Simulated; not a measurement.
# HGeSrGa, a composed functional: a self-consistent calculation at fixed positions

Program: an electronic-structure code (development build), plane waves with its own PAW datasets. The cell is a known structure type with other elements put in, at an estimated volume, with no exact symmetry. It was generated, and needn't be a real material.

## Input

Lengths are in Å, energies in eV and positions fractional. Keys for the starting density, mixing and convergence are left out.

```yaml
crystal:
  lattice:
    - [2.15073954, 3.63630854, 0.0174271]
    - [-2.08245373, 3.59688275, 0.03501993]
    - [-0.02078131, 0.0357697, 5.03625934]
  atoms:
    - { symbol: H, position: [0.753122, 0.612024, 0.867287] }
    - { symbol: Ge, position: [0.346127, 0.317496, 0.407981] }
    - { symbol: Sr, position: [0.014895, 0.97323, 0.985358] }
    - { symbol: Ga, position: [0.642782, 0.730734, 0.577788] }
kpoints:
  mp_grid: { grid: [5, 5, 4], shift: [0.0, 0.0, 0.0] }
magnetization:
  spin_polarized: false
scf:
  occupations: { method: tetrahedron }
  lower_state_search: "off"
hamiltonian:
  pseudopotentials: { kind: paw }
  xc: { exchange: { pbe: 0.45, slater: 0.55 }, correlation: lyp }
basis:
  ecutwfc: 420
```

## Result

- Free energy: -11435.6751 eV per cell, -2858.9188 eV per atom (its zero depends on the PAW datasets)
- Valence electrons: 38
- k-points at the start of the run: 51
- Spin: not polarised

Electrons near each atom are the smooth valence density's integral over a sphere (radii in Å: H 0.66, Ge 1.40, Sr 1.40, Ga 1.40). The spheres may overlap, only waves up to 11 Å⁻¹ are summed, and the values aren't ionic charges.

| Atom | Electrons |
|---|---|
| H 1 | 0.72 |
| Ge 2 | 13.07 |
| Sr 3 | 8.09 |
| Ga 4 | 12.42 |

Long-wave Fourier components of the smooth valence density, as its integral over the cell times exp(-iG·r), in electrons:

| h k l | d, Å | Re | Im |
|---|---|---|---|
| 0 0 1 | 5.036 | -12.3 | -0.06 |
| 1 0 0 | 3.683 | -6.75 | -0.80 |
| 0 1 0 | 3.623 | -0.74 | 1.54 |
| 1 1 0 | 3.616 | -7.47 | 1.93 |
| 1 0 -1 | 2.973 | 22.2 | -0.33 |
| 1 0 1 | 2.973 | 5.94 | 1.25 |
| 0 1 1 | 2.962 | -1.08 | 2.18 |
| 1 1 1 | 2.958 | 21.8 | -1.38 |
| 0 1 -1 | 2.921 | 17.6 | -1.21 |
| 1 1 -1 | 2.917 | 5.91 | -1.03 |
| 0 0 2 | 2.518 | 11.5 | 2.38 |
| 1 -1 0 | 2.116 | 16.5 | 1.35 |
| 2 1 0 | 2.112 | 17.8 | -1.60 |
| 0 1 2 | 2.082 | 12.6 | -0.41 |

This state isn't known to be the ground state.
